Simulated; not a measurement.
# Mo4Al4B4, a composed functional: a self-consistent calculation at fixed positions

Program: an electronic-structure code (development build), plane waves with its own PAW datasets. The cell matches entry 4343331 of the Crystallography Open Database, at 1.006 times its volume per atom.

## Input

Lengths are in Å, energies in eV and positions fractional. Keys for the starting density, mixing and convergence are left out.

```yaml
crystal:
  lattice:
    - [3.20546733, 0.0, 0.0]
    - [0.0, 13.95125365, 0.0]
    - [0.0, 0.0, -3.10024518]
  atoms:
    - { symbol: Mo, position: [0.0, 0.41052, 0.75] }
    - { symbol: Mo, position: [0.5, 0.91052, 0.75] }
    - { symbol: Mo, position: [0.0, 0.58948, 0.25] }
    - { symbol: Mo, position: [0.5, 0.08948, 0.25] }
    - { symbol: Al, position: [0.0, 0.19849, 0.75] }
    - { symbol: Al, position: [0.5, 0.69849, 0.75] }
    - { symbol: Al, position: [0.0, 0.80151, 0.25] }
    - { symbol: Al, position: [0.5, 0.30151, 0.25] }
    - { symbol: B, position: [0.0, 0.9662, 0.25] }
    - { symbol: B, position: [0.5, 0.4662, 0.25] }
    - { symbol: B, position: [0.0, 0.0338, 0.75] }
    - { symbol: B, position: [0.5, 0.5338, 0.75] }
kpoints:
  mp_grid: { grid: [6, 2, 6], shift: [0.0, 0.5, 0.5] }
magnetization:
  spin_polarized: false
scf:
  occupations: { method: fermi_dirac }
hamiltonian:
  pseudopotentials: { kind: paw }
  xc:
    exchange: { pbe: { weight: 1.0, kappa: 0.928, mu: 0.1451 } }
    correlation: { pbe: 1.0 }
basis:
  ecutwfc: 420
```

## Result

- Free energy: -22348.2698 eV per cell, -1862.3558 eV per atom (its zero depends on the PAW datasets)
- Energy extrapolated to zero smearing: -22348.2164 eV per cell
- Valence electrons: 80
- k-points at the start of the run: 12
- Spin: not polarised

Electrons near each atom are the smooth valence density's integral over a sphere (radii in Å: Mo 1.40, Al 1.40, B 1.15). The spheres may overlap, only waves up to 11 Å⁻¹ are summed, and the values aren't ionic charges.

| Atom | Electrons |
|---|---|
| Mo 1 | 13.01 |
| Mo 2 | 13.01 |
| Mo 3 | 13.01 |
| Mo 4 | 13.01 |
| Al 5 | 2.55 |
| Al 6 | 2.55 |
| Al 7 | 2.55 |
| Al 8 | 2.55 |
| B 9 | 3.28 |
| B 10 | 3.28 |
| B 11 | 3.28 |
| B 12 | 3.28 |

Long-wave Fourier components of the smooth valence density, as its integral over the cell times exp(-iG·r), in electrons:

| h k l | d, Å | Re | Im |
|---|---|---|---|
| 0 2 0 | 6.976 | 23.6 | 0.00 |
| 0 4 0 | 3.488 | -17.0 | 0.00 |
| 1 1 0 | 3.124 | -20.8 | 0.00 |
| 1 -1 0 | 3.124 | -20.8 | 0.00 |
| 0 2 1 | 2.833 | -23.1 | 0.00 |
| 0 2 -1 | 2.833 | 23.1 | 0.00 |
| 1 3 0 | 2.639 | 5.83 | 0.00 |
| 1 -3 0 | 2.639 | 5.83 | 0.00 |
| 0 6 0 | 2.325 | -20.4 | 0.00 |
| 0 4 1 | 2.317 | -14.8 | 0.00 |
| 0 4 -1 | 2.317 | 14.8 | 0.00 |
| 1 1 1 | 2.201 | 11.3 | 0.00 |
| 1 1 -1 | 2.201 | -11.3 | 0.00 |
| 1 -1 1 | 2.201 | -11.3 | 0.00 |

This state isn't known to be the ground state.
